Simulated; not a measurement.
# O4CaGeLi2, PBE with spin-orbit coupling: a self-consistent calculation at fixed positions

Program: an electronic-structure code (development build), plane waves with its own PAW datasets. The cell is strained, with displaced atoms. It was generated, and needn't be a real material. It carries a charge of +1 e.

## Input

Lengths are in Å, energies in eV and positions fractional. Keys for the starting density, mixing and convergence are left out.

```yaml
crystal:
  lattice:
    - [-2.595787, 2.551426, 3.529385]
    - [2.500797, -2.525907, 3.435444]
    - [2.52825, 2.45837, -3.509492]
  atoms:
    - { symbol: O, position: [0.375859, 0.349427, 0.407137] }
    - { symbol: O, position: [0.629445, 0.056601, 0.989277] }
    - { symbol: O, position: [0.984283, 0.943108, 0.624732] }
    - { symbol: O, position: [0.057571, 0.667702, 0.001603] }
    - { symbol: Ca, position: [0.514449, 0.522269, 0.023913] }
    - { symbol: Ge, position: [0.995988, 0.987268, 0.976287] }
    - { symbol: Li, position: [0.743084, 0.217785, 0.489658] }
    - { symbol: Li, position: [0.251266, 0.743299, 0.512894] }
kpoints:
  mp_grid: { grid: [5, 5, 5], shift: [0.0, 0.5, 0.0] }
magnetization:
  noncollinear: true
  spin_orbit: true
scf:
  occupations: { method: fermi_dirac }
hamiltonian:
  pseudopotentials: { kind: paw_fr }
  xc: pbe
total_charge: 1
basis:
  ecutwfc: 420
```

## Result

- Free energy: -8803.5834 eV per cell, -1100.4479 eV per atom (its zero depends on the PAW datasets)
- Energy extrapolated to zero smearing: -8803.4766 eV per cell
- Valence electrons: 53
- k-points at the start of the run: 63
- Spin: spinor wavefunctions, with every site's spin moment under 0.01 μB

Electrons near each atom are the smooth valence density's integral over a sphere (radii in Å: O 0.95, Ca 1.40, Ge 1.40, Li 1.40). The spheres may overlap, only waves up to 11 Å⁻¹ are summed, and the values aren't ionic charges.

| Atom | Electrons |
|---|---|
| O 1 | 5.60 |
| O 2 | 5.59 |
| O 3 | 5.83 |
| O 4 | 5.74 |
| Ca 5 | 8.44 |
| Ge 6 | 15.13 |
| Li 7 | 3.64 |
| Li 8 | 3.98 |

Long-wave Fourier components of the smooth valence density, as the integral over the cell of the density times exp(-iG·r), in electrons:

| h k l | d, Å | Re | Im |
|---|---|---|---|
| 1 0 -1 | 4.131 | 7.04 | -2.57 |
| 1 0 0 | 4.079 | 6.68 | -0.32 |
| 0 1 -1 | 4.052 | 8.70 | -1.37 |
| 0 1 0 | 4.022 | 8.48 | 2.21 |
| 1 -1 0 | 3.596 | 14.1 | -2.93 |
| 0 0 1 | 3.501 | 14.6 | 1.68 |
| 1 1 -1 | 3.481 | 6.36 | -1.18 |
| 2 0 -1 | 2.533 | 15.0 | -14.1 |
| 1 -1 -1 | 2.513 | 3.82 | -0.99 |
| 1 -1 1 | 2.504 | 4.49 | 0.78 |
| 1 1 -2 | 2.487 | 16.3 | 12.4 |
| 0 2 -1 | 2.470 | 16.0 | -13.4 |
| 1 1 0 | 2.451 | 17.1 | 13.2 |
| 2 -1 -1 | 2.177 | 2.16 | -8.16 |

A later search on this cell and these settings reached a state 3.1 meV per atom lower, so the state above isn't the ground state.
